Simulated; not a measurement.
# KAuF6, PBE: a self-consistent calculation at fixed positions

Program: an electronic-structure code (development build), plane waves with its own PAW datasets. The cell is strained, with displaced atoms. It was generated, and needn't be a real material.

## Input

Lengths are in Å, energies in eV and positions fractional. Keys for the starting density, mixing and convergence are left out.

```yaml
crystal:
  lattice:
    - [3.754027, 2.185366, 2.481353]
    - [-3.82158, 2.23445, 2.541631]
    - [0.008731, -4.376342, 2.472911]
  atoms:
    - { symbol: K, position: [0.5181, 0.500244, 0.511577] }
    - { symbol: Au, position: [0.994359, 0.006003, 0.996528] }
    - { symbol: F, position: [0.283702, 0.279276, 0.952445] }
    - { symbol: F, position: [0.955482, 0.278504, 0.271972] }
    - { symbol: F, position: [0.28481, 0.948063, 0.273445] }
    - { symbol: F, position: [0.05775, 0.732805, 0.733552] }
    - { symbol: F, position: [0.729437, 0.713904, 0.062071] }
    - { symbol: F, position: [0.712682, 0.038172, 0.713571] }
kpoints:
  mp_grid: { grid: [4, 4, 4], shift: [0.5, 0.5, 0.5] }
magnetization:
  spin_polarized: false
scf:
  occupations: { method: fermi_dirac }
  lower_state_search: "off"
hamiltonian:
  pseudopotentials: { kind: paw }
  xc: pbe
basis:
  ecutwfc: 420
```

## Result

- Free energy: -19532.5711 eV per cell, -2441.5714 eV per atom (its zero depends on the PAW datasets)
- Energy extrapolated to zero smearing: -19532.5711 eV per cell
- Valence electrons: 70
- k-points at the start of the run: 32
- Spin: not polarised

Electrons near each atom are the smooth valence density's integral over a sphere (radii in Å: K 1.40, Au 1.40, F 0.96). The spheres may overlap, only waves up to 11 Å⁻¹ are summed, and the values aren't ionic charges.

| Atom | Electrons |
|---|---|
| K 1 | 7.80 |
| Au 2 | 18.71 |
| F 3 | 6.65 |
| F 4 | 6.71 |
| F 5 | 6.64 |
| F 6 | 6.70 |
| F 7 | 6.64 |
| F 8 | 6.68 |

Long-wave Fourier components of the smooth valence density, as the integral over the cell of the density times exp(-iG·r), in electrons:

| h k l | d, Å | Re | Im |
|---|---|---|---|
| 0 1 0 | 5.003 | 16.2 | 0.00 |
| 0 0 1 | 4.919 | 16.4 | 0.19 |
| 1 0 0 | 4.904 | 15.4 | 0.86 |
| 0 1 -1 | 3.820 | 19.7 | -1.00 |
| 1 -1 0 | 3.787 | 20.0 | -0.22 |
| 1 0 -1 | 3.777 | 20.2 | -0.36 |
| 1 1 0 | 3.273 | 9.59 | -0.56 |
| 0 1 1 | 3.261 | 9.19 | 0.05 |
| 1 0 1 | 3.232 | 11.1 | -1.14 |
| 1 1 -1 | 3.027 | 19.0 | -0.78 |
| 1 -1 -1 | 3.002 | 17.7 | -0.27 |
| 1 -1 1 | 3.000 | 18.1 | 0.67 |
| 0 2 0 | 2.501 | 3.55 | 0.23 |
| 1 1 1 | 2.498 | -23.5 | 1.63 |

This state isn't known to be the ground state.
